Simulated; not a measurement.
# Li2F2, BLYP: a self-consistent calculation at fixed positions

Program: an electronic-structure code (development build), plane waves with its own PAW datasets. The cell is strained, with displaced atoms. It was generated, and needn't be a real material.

## Input

Lengths are in Å, energies in eV and positions fractional. Keys for the starting density, mixing and convergence are left out.

```yaml
crystal:
  lattice:
    - [-1.926693, 4.005116, 2.030824]
    - [2.064269, 0.037481, 2.093438]
    - [2.042574, 2.03091, 0.059177]
  atoms:
    - { symbol: Li, position: [0.967318, 0.087533, 0.994803] }
    - { symbol: Li, position: [0.493592, 0.538085, 0.979052] }
    - { symbol: F, position: [0.262926, 0.74371, 0.592083] }
    - { symbol: F, position: [0.788299, 0.342222, 0.425144] }
kpoints:
  mp_grid: { grid: [4, 7, 8], shift: [0.5, 0.5, 0.0] }
magnetization:
  spin_polarized: false
scf:
  occupations: { method: fermi_dirac, width: 0.1437 }
  lower_state_search: "off"
hamiltonian:
  pseudopotentials: { kind: paw }
  xc: blyp
basis:
  ecutwfc: 420
```

## Result

- Free energy: -2037.9823 eV per cell, -509.4956 eV per atom (its zero depends on the PAW datasets)
- Energy extrapolated to zero smearing: -2037.9823 eV per cell
- Valence electrons: 20
- k-points at the start of the run: 112
- Spin: not polarised

Electrons near each atom are the smooth valence density's integral over a sphere (radii in Å: Li 1.40, F 0.96). The spheres may overlap, only waves up to 11 Å⁻¹ are summed, and the values aren't ionic charges.

| Atom | Electrons |
|---|---|
| Li 1 | 4.14 |
| Li 2 | 3.88 |
| F 3 | 6.76 |
| F 4 | 6.78 |

Long-wave Fourier components of the smooth valence density, as its integral over the cell times exp(-iG·r), in electrons:

| h k l | d, Å | Re | Im |
|---|---|---|---|
| 1 0 0 | 4.590 | 0.97 | 0.17 |
| 0 1 1 | 2.483 | -2.21 | 0.01 |
| 0 1 0 | 2.477 | -3.10 | 0.31 |
| 1 0 1 | 2.423 | 4.07 | -0.79 |
| 1 1 1 | 2.401 | -5.15 | 3.82 |
| 1 -1 0 | 2.342 | -6.31 | 0.62 |
| 0 0 1 | 2.311 | -4.76 | 0.71 |
| 2 0 0 | 2.295 | -5.52 | 3.70 |
| 1 1 0 | 2.046 | 9.89 | -4.01 |
| 1 -1 -1 | 2.017 | 10.3 | 2.48 |
| 2 0 1 | 2.007 | 9.83 | -1.80 |
| 2 1 1 | 1.891 | 0.34 | -0.39 |
| 2 -1 0 | 1.837 | 0.55 | 0.67 |
| 1 0 -1 | 1.828 | -4.09 | 0.81 |

This state isn't known to be the ground state.
